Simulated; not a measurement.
# Si2Co4Mn2, revPBE with spin-orbit coupling: a self-consistent calculation at fixed positions

Program: an electronic-structure code (development build), plane waves with its own PAW datasets. The cell matches entry 1539797 of the Crystallography Open Database, at 1.032 times its volume per atom.

## Input

Lengths are in Å, energies in eV and positions fractional. Keys for the starting density, mixing and convergence are left out.

```yaml
crystal:
  lattice:
    - [2.839972, 2.839972, 5.679944]
    - [-2.839972, 2.839972, 0.0]
    - [2.839972, 2.839972, 0.0]
  atoms:
    - { symbol: Si, position: [0.0, 0.5, 0.5] }
    - { symbol: Si, position: [0.5, 0.0, 0.5] }
    - { symbol: Co, position: [0.25, 0.0, 0.25], spin: 3, spin_axis: [0.40825, 0.40825, 0.8165] }
    - { symbol: Co, position: [0.75, 0.5, 0.25], spin: 3, spin_axis: [0.40825, 0.40825, 0.8165] }
    - { symbol: Co, position: [0.25, 0.5, 0.75], spin: 3, spin_axis: [0.40825, 0.40825, 0.8165] }
    - { symbol: Co, position: [0.75, 0.0, 0.75], spin: 3, spin_axis: [0.40825, 0.40825, 0.8165] }
    - { symbol: Mn, position: [0.0, 0.0, 0.0], spin: 4.5, spin_axis: [0.40825, 0.40825, 0.8165] }
    - { symbol: Mn, position: [0.5, 0.5, 0.0], spin: 4.5, spin_axis: [0.40825, 0.40825, 0.8165] }
kpoints:
  mp_grid: { grid: [3, 5, 6], shift: [0.5, 0.5, 0.0] }
magnetization:
  noncollinear: true
  spin_orbit: true
scf:
  occupations: { method: fermi_dirac }
hamiltonian:
  pseudopotentials: { kind: paw_fr }
  xc: revpbe
basis:
  ecutwfc: 420
```

## Result

- Free energy: -29603.6863 eV per cell, -3700.4608 eV per atom (its zero depends on the PAW datasets)
- Energy extrapolated to zero smearing: -29603.6419 eV per cell
- Valence electrons: 106
- k-points at the start of the run: 30
- Spin: spinor wavefunctions
- Total spin moment of the cell: about (4.1, 4.1, 8.2) μB

Electrons near each atom are the smooth valence density's integral over a sphere (radii in Å: Si 1.40, Co 1.39, Mn 1.40). The spheres may overlap, only waves up to 11 Å⁻¹ are summed, and the values aren't ionic charges. The spin moments are the program's own, under a smooth weight round each atom that overlaps its neighbours', so an atom can show some of a neighbour's spin and they needn't add up to the total.

| Atom | Electrons | Spin moment (x, y, z), μB |
|---|---|---|
| Si 1 | 3.78 | -0.01, -0.01, -0.03 |
| Si 2 | 3.78 | -0.01, -0.01, -0.03 |
| Co 3 | 17.00 | 0.43, 0.43, 0.86 |
| Co 4 | 17.00 | 0.43, 0.43, 0.86 |
| Co 5 | 17.00 | 0.43, 0.43, 0.86 |
| Co 6 | 17.00 | 0.43, 0.43, 0.86 |
| Mn 7 | 14.84 | 1.16, 1.16, 2.31 |
| Mn 8 | 14.84 | 1.16, 1.16, 2.31 |

Long-wave Fourier components of the smooth valence density, as its integral over the cell times exp(-iG·r), in electrons:

| h k l | d, Å | Re | Im |
|---|---|---|---|
| 0 0 1 | 3.279 | 19.2 | 0.00 |
| 1 1 0 | 3.279 | 19.2 | 0.00 |
| 1 -1 0 | 3.279 | 19.2 | 0.00 |
| 2 0 1 | 3.279 | 19.2 | 0.00 |
| 1 1 1 | 2.840 | -27.1 | 0.00 |
| 1 -1 1 | 2.840 | -27.1 | 0.00 |
| 2 0 0 | 2.840 | -27.1 | 0.00 |
| 0 2 0 | 2.008 | 53.3 | 0.00 |
| 1 1 -1 | 2.008 | 53.3 | 0.00 |
| 1 -1 -1 | 2.008 | 53.3 | 0.00 |
| 2 0 2 | 2.008 | 53.3 | 0.00 |
| 3 1 1 | 2.008 | 53.3 | 0.00 |
| 3 -1 1 | 2.008 | 53.3 | 0.00 |
| 2 0 -1 | 1.713 | 12.9 | 0.00 |

This state isn't known to be the ground state.
